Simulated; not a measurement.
# O6V2B2, a composed functional: a self-consistent calculation at fixed positions

Program: an electronic-structure code (development build), plane waves with its own PAW datasets. The cell is disordered. It was generated, and needn't be a real material.

## Input

Lengths are in Å, energies in eV and positions fractional. Keys for the starting density, mixing and convergence are left out.

```yaml
crystal:
  lattice:
    - [5.338136, 0.673787, 0.081271]
    - [-0.778928, 3.8545, 0.192802]
    - [0.367962, 1.658624, 4.628472]
  atoms:
    - { symbol: O, position: [0.42761, 0.264763, 0.829298] }
    - { symbol: O, position: [0.721683, 0.723033, 0.320936] }
    - { symbol: O, position: [0.406356, 0.864083, 0.122298] }
    - { symbol: O, position: [0.791676, 0.823331, 0.886925] }
    - { symbol: O, position: [0.754575, 0.306325, 0.612813] }
    - { symbol: O, position: [0.014507, 0.864498, 0.5804] }
    - { symbol: V, position: [0.000795, 0.300074, 0.982416] }
    - { symbol: V, position: [0.398125, 0.253695, 0.36936] }
    - { symbol: B, position: [0.473239, 0.743655, 0.794817] }
    - { symbol: B, position: [0.067566, 0.66849, 0.286024] }
kpoints:
  mp_grid: { grid: [4, 5, 4], shift: [0.0, 0.0, 0.5] }
magnetization:
  spin_polarized: false
scf:
  occupations: { method: fermi_dirac }
  lower_state_search: "off"
hamiltonian:
  pseudopotentials: { kind: paw }
  xc: { exchange: { rpbe: 0.77, b88: 0.23 }, correlation: pbesol }
basis:
  ecutwfc: 420
```

## Result

- Free energy: -9557.9482 eV per cell, -955.7948 eV per atom (its zero depends on the PAW datasets)
- Energy extrapolated to zero smearing: -9557.7967 eV per cell
- Valence electrons: 68
- k-points at the start of the run: 40
- Spin: not polarised

Electrons near each atom are the smooth valence density's integral over a sphere (radii in Å: O 0.95, V 1.40, B 1.15). The spheres may overlap, only waves up to 11 Å⁻¹ are summed, and the values aren't ionic charges.

| Atom | Electrons |
|---|---|
| O 1 | 5.56 |
| O 2 | 5.45 |
| O 3 | 5.60 |
| O 4 | 5.49 |
| O 5 | 5.43 |
| O 6 | 5.49 |
| V 7 | 11.73 |
| V 8 | 11.84 |
| B 9 | 2.47 |
| B 10 | 2.53 |

Long-wave Fourier components of the smooth valence density, as the integral over the cell of the density times exp(-iG·r), in electrons:

| h k l | d, Å | Re | Im |
|---|---|---|---|
| 1 0 0 | 5.290 | -1.26 | 2.13 |
| 0 0 1 | 4.533 | 2.56 | -0.92 |
| 1 0 1 | 3.770 | -0.42 | 5.57 |
| 0 1 0 | 3.641 | 1.60 | -8.11 |
| 0 1 1 | 3.564 | 3.22 | 0.10 |
| 1 -1 0 | 3.200 | 6.62 | -4.76 |
| 1 0 -1 | 3.187 | 11.0 | -7.11 |
| 1 1 1 | 2.963 | -8.91 | -4.15 |
| 1 -1 -1 | 2.948 | -4.28 | 17.2 |
| 1 1 0 | 2.833 | -9.26 | 1.38 |
| 2 0 0 | 2.645 | 7.88 | 13.6 |
| 2 0 1 | 2.473 | 8.04 | 2.65 |
| 0 1 -1 | 2.429 | -3.05 | -0.67 |
| 1 -1 1 | 2.373 | -4.90 | 12.4 |

This state isn't known to be the ground state.
